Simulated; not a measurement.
# IrAs, r2SCAN: a self-consistent calculation at fixed positions

Program: an electronic-structure code (development build), plane waves with its own PAW datasets. The cell is a known structure type with other elements put in, at an estimated volume. It was generated, and needn't be a real material.

## Input

Lengths are in Å, energies in eV and positions fractional. Keys for the starting density, mixing and convergence are left out.

```yaml
crystal:
  lattice:
    - [3.082571, 0.0, 0.0]
    - [0.0, 3.082571, 0.0]
    - [0.0, 0.0, 3.082571]
  atoms:
    - { symbol: Ir, position: [0.5, 0.5, 0.5] }
    - { symbol: As, position: [0.0, 0.0, 0.0] }
kpoints:
  mp_grid: { grid: [6, 6, 6], shift: [0.5, 0.5, 0.5] }
magnetization:
  spin_polarized: false
scf:
  occupations: { method: cold, width: 0.134 }
  lower_state_search: "off"
hamiltonian:
  pseudopotentials: { kind: paw }
  xc: r2scan
basis:
  ecutwfc: 500
```

## Result

- Free energy: -16812.4867 eV per cell, -8406.2434 eV per atom (its zero depends on the PAW datasets)
- Energy extrapolated to zero smearing: -16812.4891 eV per cell
- Valence electrons: 32
- k-points at the start of the run: 10
- Spin: not polarised

Electrons near each atom are the smooth valence density's integral over a sphere (radii in Å: Ir 1.40, As 1.40). The spheres may overlap, only waves up to 11 Å⁻¹ are summed, and the values aren't ionic charges.

| Atom | Electrons |
|---|---|
| Ir 1 | 16.07 |
| As 2 | 14.37 |

Long-wave Fourier components of the smooth valence density, as its integral over the cell times exp(-iG·r), in electrons:

| h k l | d, Å | Re | Im |
|---|---|---|---|
| 0 0 1 | 3.083 | -0.08 | 0.00 |
| 0 1 0 | 3.083 | -0.08 | 0.00 |
| 1 0 0 | 3.083 | -0.08 | 0.00 |
| 0 1 1 | 2.180 | 14.4 | 0.00 |
| 0 1 -1 | 2.180 | 14.4 | 0.00 |
| 1 0 1 | 2.180 | 14.4 | 0.00 |
| 1 0 -1 | 2.180 | 14.4 | 0.00 |
| 1 1 0 | 2.180 | 14.4 | 0.00 |
| 1 -1 0 | 2.180 | 14.4 | 0.00 |
| 1 1 1 | 1.780 | 1.83 | 0.00 |
| 1 1 -1 | 1.780 | 1.83 | 0.00 |
| 1 -1 1 | 1.780 | 1.83 | 0.00 |
| 1 -1 -1 | 1.780 | 1.83 | 0.00 |
| 0 0 2 | 1.541 | 8.40 | 0.00 |

This state isn't known to be the ground state.
